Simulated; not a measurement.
# LaFeO2, r2SCANh: a self-consistent calculation at fixed positions

Program: an electronic-structure code (development build), plane waves with its own PAW datasets. The cell is a known structure type with other elements put in, then strained and with its atoms displaced. It was generated, and needn't be a real material.

## Input

Lengths are in Å, energies in eV and positions fractional. Keys for the starting density, mixing and convergence are left out.

```yaml
crystal:
  lattice:
    - [4.004451, 0.056243, 0.039418]
    - [0.056243, 4.184652, -0.08304]
    - [0.033983, -0.07159, 3.450403]
  atoms:
    - { symbol: La, position: [0.51414, 0.48723, 0.539345] }
    - { symbol: Fe, position: [0.983539, 0.008126, 0.067038], spin: 4.0 }
    - { symbol: O, position: [0.451647, 0.957307, 0.078244] }
    - { symbol: O, position: [0.99718, 0.513147, 0.008971] }
kpoints:
  mp_grid: { grid: [3, 3, 3], shift: [0, 0, 0] }
magnetization:
  spin_polarized: true
scf:
  occupations: { method: fermi_dirac, width: 0.0563 }
hamiltonian:
  pseudopotentials: { kind: paw }
  xc: r2scanh
basis:
  ecutwfc: 500
```

## Result

The hybrid ran on the mesh above. Its free energy and density were then corrected to a 5×4×5 mesh, by adding the change that an r2SCAN run showed between the two meshes.

- Free energy: -11890.4883 eV per cell, -2972.6221 eV per atom (its zero depends on the PAW datasets)
- Valence electrons: 39
- k-points at the start of the run: 14
- Spin: collinear
- Total spin moment of the cell: about 3.1 μB

Electrons near each atom are the smooth valence density's integral over a sphere (radii in Å: La 1.40, Fe 1.40, O 0.95). The spheres may overlap, only waves up to 11 Å⁻¹ are summed, and the values aren't ionic charges. The spin moments are the program's own, from other spheres that don't overlap.

| Atom | Electrons | Spin moment, μB |
|---|---|---|
| La 1 | 8.13 | -0.07 |
| Fe 2 | 15.70 | 3.03 |
| O 3 | 5.74 | 0.08 |
| O 4 | 5.71 | 0.04 |

Long-wave Fourier components of the smooth valence density, as its integral over the cell times exp(-iG·r), in electrons:

| h k l | d, Å | Re | Im |
|---|---|---|---|
| 0 1 0 | 4.181 | 6.83 | 0.67 |
| 1 0 0 | 4.003 | 7.36 | 0.44 |
| 0 0 1 | 3.448 | 15.4 | -6.34 |
| 1 1 0 | 2.933 | 6.92 | -1.59 |
| 1 -1 0 | 2.852 | 5.73 | 0.54 |
| 0 1 -1 | 2.715 | 11.9 | 7.98 |
| 1 0 1 | 2.639 | 13.0 | -3.74 |
| 0 1 1 | 2.608 | 12.1 | -5.56 |
| 1 0 -1 | 2.586 | 13.1 | 3.00 |
| 1 1 -1 | 2.249 | 0.99 | 0.69 |
| 1 -1 1 | 2.245 | 0.39 | -0.23 |
| 1 1 1 | 2.219 | -0.27 | -2.74 |
| 1 -1 -1 | 2.153 | -0.52 | 2.52 |
| 0 2 0 | 2.090 | 16.4 | 0.46 |

This state isn't known to be the ground state. A hybrid can settle in a wrong state on a partly filled d or f shell, so these values are doubtful.
